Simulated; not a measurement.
# O4CrGdBi2, PBE: a self-consistent calculation at fixed positions

Program: an electronic-structure code (development build), plane waves with its own PAW datasets. The cell is a known structure type with other elements put in, then strained and with its atoms displaced. It was generated, and needn't be a real material.

## Input

Lengths are in Å, energies in eV and positions fractional. Keys for the starting density, mixing and convergence are left out.

```yaml
crystal:
  lattice:
    - [3.609264, 0.014038, 0.040393]
    - [0.014038, 3.680777, 0.047345]
    - [0.095098, 0.111466, 8.715719]
  atoms:
    - { symbol: O, position: [0.460044, 0.010106, 0.869795] }
    - { symbol: O, position: [0.94501, 0.431376, 0.847729] }
    - { symbol: O, position: [0.469128, 0.98873, 0.173212] }
    - { symbol: O, position: [0.005152, 0.490991, 0.143904] }
    - { symbol: Cr, position: [0.013663, 0.996993, 0.484059] }
    - { symbol: Gd, position: [0.936336, 0.023148, 0.018633] }
    - { symbol: Bi, position: [0.5798, 0.424794, 0.719519] }
    - { symbol: Bi, position: [0.52429, 0.481169, 0.272859] }
kpoints:
  mp_grid: { grid: [5, 5, 2], shift: [0.0, 0.0, 0.5] }
magnetization:
  spin_polarized: false
scf:
  occupations: { method: fermi_dirac }
  lower_state_search: "off"
hamiltonian:
  pseudopotentials: { kind: paw }
  xc: pbe
basis:
  ecutwfc: 420
```

## Result

- Free energy: -39758.5965 eV per cell, -4969.8246 eV per atom (its zero depends on the PAW datasets)
- Energy extrapolated to zero smearing: -39758.1383 eV per cell
- Valence electrons: 86
- k-points at the start of the run: 25
- Spin: not polarised

Electrons near each atom are the smooth valence density's integral over a sphere (radii in Å: O 0.95, Cr 1.40, Gd 1.40, Bi 1.40). The spheres may overlap, only waves up to 11 Å⁻¹ are summed, and the values aren't ionic charges.

| Atom | Electrons |
|---|---|
| O 1 | 5.78 |
| O 2 | 5.99 |
| O 3 | 5.88 |
| O 4 | 5.87 |
| Cr 5 | 12.88 |
| Gd 6 | 16.49 |
| Bi 7 | 13.52 |
| Bi 8 | 13.22 |

Long-wave Fourier components of the smooth valence density, as its integral over the cell times exp(-iG·r), in electrons:

| h k l | d, Å | Re | Im |
|---|---|---|---|
| 0 0 1 | 8.712 | 12.4 | -4.04 |
| 0 0 2 | 4.356 | -2.02 | -1.01 |
| 0 1 0 | 3.680 | 5.35 | -9.35 |
| 1 0 0 | 3.608 | 4.18 | 9.06 |
| 0 1 1 | 3.421 | 9.09 | -4.24 |
| 1 0 1 | 3.360 | -0.04 | 3.31 |
| 0 1 -1 | 3.359 | -0.33 | -0.34 |
| 1 0 -1 | 3.308 | 7.31 | 4.39 |
| 0 0 3 | 2.904 | -7.80 | -2.97 |
| 0 1 2 | 2.847 | 31.9 | 4.23 |
| 1 0 2 | 2.809 | 31.7 | -2.15 |
| 0 1 -2 | 2.776 | 30.0 | 2.01 |
| 1 0 -2 | 2.749 | 29.3 | -0.02 |
| 1 1 0 | 2.586 | 15.6 | -3.41 |

This state isn't known to be the ground state.
